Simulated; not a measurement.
# Ta2H6Li2, a composed functional: a self-consistent calculation at fixed positions

Program: an electronic-structure code (development build), plane waves with its own PAW datasets. The cell is a known structure type with other elements put in, then strained and with its atoms displaced. It was generated, and needn't be a real material.

## Input

Lengths are in Å, energies in eV and positions fractional. Keys for the starting density, mixing and convergence are left out.

```yaml
crystal:
  lattice:
    - [5.194996, -0.002991, 0.013024]
    - [-2.600088, 4.399812, 0.012471]
    - [-2.586752, 1.48714, 4.519773]
  atoms:
    - { symbol: Ta, position: [0.991543, 0.004064, 0.987966] }
    - { symbol: Ta, position: [0.49663, 0.493116, 0.51941] }
    - { symbol: H, position: [0.129327, 0.289842, 0.216448] }
    - { symbol: H, position: [0.693791, 0.622901, 0.19868] }
    - { symbol: H, position: [0.358077, 0.902456, 0.197694] }
    - { symbol: H, position: [0.232791, 0.383743, 0.726524] }
    - { symbol: H, position: [0.859478, 0.773372, 0.708761] }
    - { symbol: H, position: [0.629753, 0.14121, 0.723876] }
    - { symbol: Li, position: [0.275221, 0.718078, 0.849538] }
    - { symbol: Li, position: [0.8009, 0.230869, 0.34349] }
kpoints:
  mp_grid: { grid: [4, 4, 4], shift: [0.0, 0.0, 0.5] }
magnetization:
  spin_polarized: false
scf:
  occupations: { method: fermi_dirac }
  lower_state_search: "off"
hamiltonian:
  pseudopotentials: { kind: paw }
  xc:
    exchange: { pbe: { weight: 1.0, kappa: 1.176, mu: 0.1844 } }
    correlation: pbe
basis:
  ecutwfc: 420
```

## Result

- Free energy: -20277.6181 eV per cell, -2027.7618 eV per atom (its zero depends on the PAW datasets)
- Energy extrapolated to zero smearing: -20277.5247 eV per cell
- Valence electrons: 38
- k-points at the start of the run: 32
- Spin: not polarised

Electrons near each atom are the smooth valence density's integral over a sphere (radii in Å: Ta 1.40, H 0.66, Li 1.40). The spheres may overlap, only waves up to 11 Å⁻¹ are summed, and the values aren't ionic charges.

| Atom | Electrons |
|---|---|
| Ta 1 | 11.01 |
| Ta 2 | 11.01 |
| H 3 | 0.68 |
| H 4 | 0.67 |
| H 5 | 0.67 |
| H 6 | 0.71 |
| H 7 | 0.70 |
| H 8 | 0.70 |
| Li 9 | 2.75 |
| Li 10 | 2.74 |

Long-wave Fourier components of the smooth valence density, as its integral over the cell times exp(-iG·r), in electrons:

| h k l | d, Å | Re | Im |
|---|---|---|---|
| 0 0 1 | 4.520 | 0.36 | 1.90 |
| 1 0 0 | 4.257 | 0.16 | 0.15 |
| 1 -1 -1 | 4.250 | -0.19 | -0.93 |
| 0 1 0 | 4.173 | -0.26 | -0.77 |
| 1 -1 0 | 3.735 | 13.0 | 2.33 |
| 1 0 -1 | 3.717 | 12.7 | -0.95 |
| 0 1 1 | 3.704 | 12.8 | 1.84 |
| 1 0 1 | 2.713 | 12.7 | -2.47 |
| 1 -1 -2 | 2.702 | 13.1 | 3.35 |
| 0 1 -1 | 2.674 | 13.0 | 2.78 |
| 2 -1 -1 | 2.598 | 12.2 | 0.63 |
| 1 -2 -1 | 2.555 | 12.2 | 0.35 |
| 1 1 0 | 2.552 | 12.1 | 0.19 |
| 1 -1 1 | 2.319 | -0.07 | 1.26 |

This state isn't known to be the ground state.
